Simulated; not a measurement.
# Pd3In3Gd3, PBE: a self-consistent calculation at fixed positions

Program: an electronic-structure code (development build), plane waves with its own PAW datasets. The cell is a known structure type with other elements put in, at an estimated volume. It was generated, and needn't be a real material.

## Input

Lengths are in Å, energies in eV and positions fractional. Keys for the starting density, mixing and convergence are left out.

```yaml
crystal:
  lattice:
    - [7.60645587, 0.0, 0.0]
    - [-3.80322844, 6.58738605, 0.0]
    - [0.0, 0.0, 3.99293299]
  atoms:
    - { symbol: Pd, position: [0.3333, 0.6667, 0.0] }
    - { symbol: Pd, position: [0.6667, 0.3333, 0.0] }
    - { symbol: Pd, position: [0.0, 0.0, 0.5] }
    - { symbol: In, position: [0.245, 0.0, 0.0] }
    - { symbol: In, position: [0.755, 0.755, 0.0] }
    - { symbol: In, position: [0.0, 0.245, 0.0] }
    - { symbol: Gd, position: [0.585, 0.0, 0.5] }
    - { symbol: Gd, position: [0.415, 0.415, 0.5] }
    - { symbol: Gd, position: [0.0, 0.585, 0.5] }
kpoints:
  mp_grid: { grid: [3, 3, 5], shift: [0.0, 0.0, 0.5] }
magnetization:
  spin_polarized: true
scf:
  occupations: { method: fermi_dirac }
hamiltonian:
  pseudopotentials: { kind: paw }
  xc: pbe
basis:
  ecutwfc: 420
```

## Result

- Free energy: -65716.0440 eV per cell, -7301.7827 eV per atom (its zero depends on the PAW datasets)
- Energy extrapolated to zero smearing: -65715.9326 eV per cell
- Valence electrons: 147
- k-points at the start of the run: 23 (the crystal's symmetry wasn't imposed)
- Spin: collinear
- Total spin moment of the cell: about -7.1 μB

Electrons near each atom are the smooth valence density's integral over a sphere (radii in Å: Pd 1.40, In 1.40, Gd 1.40). The spheres may overlap, only waves up to 11 Å⁻¹ are summed, and the values aren't ionic charges. The spin moments are the program's own, from other spheres that don't overlap.

| Atom | Electrons | Spin moment, μB |
|---|---|---|
| Pd 1 | 17.33 | 0.00 |
| Pd 2 | 17.33 | 0.00 |
| Pd 3 | 17.46 | 0.00 |
| In 4 | 11.59 | 0.00 |
| In 5 | 11.59 | 0.00 |
| In 6 | 11.59 | 0.00 |
| Gd 7 | 15.71 | -6.96 |
| Gd 8 | 15.71 | -6.96 |
| Gd 9 | 15.71 | 6.96 |

Long-wave Fourier components of the smooth valence density, as its integral over the cell times exp(-iG·r), in electrons:

| h k l | d, Å | Re | Im |
|---|---|---|---|
| 0 1 0 | 6.587 | 0.82 | 0.00 |
| 1 -1 0 | 6.587 | 0.80 | 0.00 |
| 1 0 0 | 6.587 | 0.82 | 0.00 |
| 0 0 1 | 3.993 | 3.78 | 0.00 |
| 1 -2 0 | 3.803 | 17.0 | 5.91 |
| 1 1 0 | 3.803 | 17.0 | 5.91 |
| 2 -1 0 | 3.803 | 17.0 | -5.91 |
| 0 1 1 | 3.415 | -8.46 | 0.00 |
| 0 1 -1 | 3.415 | -8.46 | 0.00 |
| 1 -1 1 | 3.415 | -8.47 | 0.00 |
| 1 -1 -1 | 3.415 | -8.47 | 0.00 |
| 1 0 1 | 3.415 | -8.46 | 0.00 |
| 1 0 -1 | 3.415 | -8.46 | 0.00 |
| 0 2 0 | 3.294 | 13.8 | 0.00 |

This state isn't known to be the ground state.
